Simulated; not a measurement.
# Ru2AsO6Ag3, PBE: a self-consistent calculation at fixed positions

Program: an electronic-structure code (development build), plane waves with its own PAW datasets. The cell is a known structure type with other elements put in, then strained and with its atoms displaced. It was generated, and needn't be a real material.

## Input

Lengths are in Å, energies in eV and positions fractional. Keys for the starting density, mixing and convergence are left out.

```yaml
crystal:
  lattice:
    - [2.612453, 4.535178, -0.00514]
    - [2.628341, -4.544367, 0.00434]
    - [1.77388, 0.003483, -6.312045]
  atoms:
    - { symbol: Ru, position: [0.298972, 0.601034, 0.014396] }
    - { symbol: Ru, position: [0.639137, 0.302613, 0.996725] }
    - { symbol: As, position: [0.976803, 0.997493, 0.011658] }
    - { symbol: O, position: [0.395989, 0.397728, 0.831162] }
    - { symbol: O, position: [0.60679, 0.642756, 0.16417] }
    - { symbol: O, position: [0.73679, 0.06812, 0.827846] }
    - { symbol: O, position: [0.944896, 0.28432, 0.190615] }
    - { symbol: O, position: [0.307975, 0.909739, 0.168669] }
    - { symbol: O, position: [0.069585, 0.711472, 0.846938] }
    - { symbol: Ag, position: [0.766619, 0.162381, 0.519889] }
    - { symbol: Ag, position: [0.199676, 0.83868, 0.522013] }
    - { symbol: Ag, position: [0.486762, 0.527214, 0.448897] }
kpoints:
  mp_grid: { grid: [4, 4, 3], shift: [0.0, 0.0, 0.5] }
magnetization:
  spin_polarized: false
scf:
  occupations: { method: fermi_dirac }
  lower_state_search: "off"
hamiltonian:
  pseudopotentials: { kind: paw }
  xc: pbe
basis:
  ecutwfc: 420
```

## Result

- Free energy: -42777.7023 eV per cell, -3564.8085 eV per atom (its zero depends on the PAW datasets)
- Energy extrapolated to zero smearing: -42777.5998 eV per cell
- Valence electrons: 140
- k-points at the start of the run: 26
- Spin: not polarised

Electrons near each atom are the smooth valence density's integral over a sphere (radii in Å: Ru 1.40, As 1.40, O 0.95, Ag 1.40). The spheres may overlap, only waves up to 11 Å⁻¹ are summed, and the values aren't ionic charges.

| Atom | Electrons |
|---|---|
| Ru 1 | 16.26 |
| Ru 2 | 15.61 |
| As 3 | 14.43 |
| O 4 | 5.72 |
| O 5 | 5.91 |
| O 6 | 5.74 |
| O 7 | 5.76 |
| O 8 | 5.68 |
| O 9 | 5.70 |
| Ag 10 | 18.28 |
| Ag 11 | 18.16 |
| Ag 12 | 18.45 |

Long-wave Fourier components of the smooth valence density, as its integral over the cell times exp(-iG·r), in electrons:

| h k l | d, Å | Re | Im |
|---|---|---|---|
| 0 0 1 | 6.312 | 7.31 | -3.32 |
| 1 -1 0 | 4.540 | -8.41 | 7.12 |
| 0 1 0 | 4.417 | -1.56 | -0.07 |
| 1 0 0 | 4.403 | -9.70 | -1.27 |
| 0 1 1 | 4.102 | -0.70 | 1.64 |
| 1 0 1 | 4.096 | 6.35 | 4.89 |
| 1 -1 1 | 3.689 | 12.3 | -4.61 |
| 1 -1 -1 | 3.682 | 3.53 | 7.88 |
| 0 1 -1 | 3.274 | -5.91 | -9.35 |
| 1 0 -1 | 3.266 | 8.15 | -5.10 |
| 0 0 2 | 3.156 | 51.4 | -0.91 |
| 0 1 2 | 2.914 | 4.26 | -12.1 |
| 1 0 2 | 2.913 | -5.13 | -8.94 |
| 1 -2 0 | 2.600 | -25.2 | -11.4 |

This state isn't known to be the ground state.
